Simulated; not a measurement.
# Er2Pt4, r2SCAN +U: a self-consistent calculation at fixed positions

Program: an electronic-structure code (development build), plane waves with its own PAW datasets. The cell matches entry 1524291 of the Crystallography Open Database, at 0.972 times its volume per atom.

## Input

Lengths are in Å, energies in eV and positions fractional. Keys for the starting density, mixing and convergence are left out.

```yaml
crystal:
  lattice:
    - [0.0, 3.75155328, 3.75155328]
    - [3.75155328, 0.0, 3.75155328]
    - [3.75155328, 3.75155328, 0.0]
  atoms:
    - { symbol: Er, position: [0.0, 0.0, 0.0], spin: 3.0 }
    - { symbol: Er, position: [0.25, 0.25, 0.25], spin: 3.0 }
    - { symbol: Pt, position: [0.625, 0.625, 0.625] }
    - { symbol: Pt, position: [0.125, 0.625, 0.625] }
    - { symbol: Pt, position: [0.625, 0.625, 0.125] }
    - { symbol: Pt, position: [0.625, 0.125, 0.625] }
kpoints:
  mp_grid: { grid: [4, 4, 4], shift: [0.0, 0.0, 0.0] }
magnetization:
  spin_polarized: true
scf:
  occupations: { method: fermi_dirac, width: 0.1358 }
hamiltonian:
  pseudopotentials: { kind: paw }
  xc: r2scan
  hubbard:
    projectors: all-electron-ortho-atomic
    sites: [{ species: Er, l: f, u_eff: 6.55 }]
basis:
  ecutwfc: 500
```

## Result

- Free energy: -74353.1299 eV per cell, -12392.1883 eV per atom (its zero depends on the PAW datasets)
- Energy extrapolated to zero smearing: -74353.0450 eV per cell
- Valence electrons: 116
- k-points at the start of the run: 36 (the crystal's symmetry wasn't imposed)
- Spin: collinear
- Total spin moment of the cell: about 6.3 μB

Electrons near each atom are the smooth valence density's integral over a sphere (radii in Å: Er 1.40, Pt 1.40). The spheres may overlap, only waves up to 11 Å⁻¹ are summed, and the values aren't ionic charges. The spin moments are the program's own, from other spheres that don't overlap.

| Atom | Electrons | Spin moment, μB |
|---|---|---|
| Er 1 | 19.86 | 3.09 |
| Er 2 | 19.86 | 3.09 |
| Pt 3 | 17.30 | -0.02 |
| Pt 4 | 17.30 | -0.02 |
| Pt 5 | 17.30 | -0.02 |
| Pt 6 | 17.30 | -0.02 |

Long-wave Fourier components of the smooth valence density, as its integral over the cell times exp(-iG·r), in electrons:

| h k l | d, Å | Re | Im |
|---|---|---|---|
| 0 1 0 | 4.332 | -2.44 | 2.44 |
| 1 0 0 | 4.332 | -2.44 | 2.44 |
| 1 1 1 | 4.332 | -2.44 | -2.44 |
| 0 0 1 | 4.332 | -2.44 | 2.44 |
| 0 1 -1 | 2.653 | 26.1 | 0.00 |
| 1 0 -1 | 2.653 | 26.1 | 0.00 |
| 1 2 1 | 2.653 | 26.1 | 0.00 |
| 1 -1 0 | 2.653 | 26.1 | 0.00 |
| 2 1 1 | 2.653 | 26.1 | 0.00 |
| 1 1 2 | 2.653 | 26.1 | 0.00 |
| 0 2 1 | 2.262 | 22.5 | 22.5 |
| 2 0 1 | 2.262 | 22.5 | 22.5 |
| 0 1 2 | 2.262 | 22.5 | 22.5 |
| 1 0 2 | 2.262 | 22.5 | 22.5 |

This state isn't known to be the ground state. An open f shell has many self-consistent states, and a run often ends in a higher one.
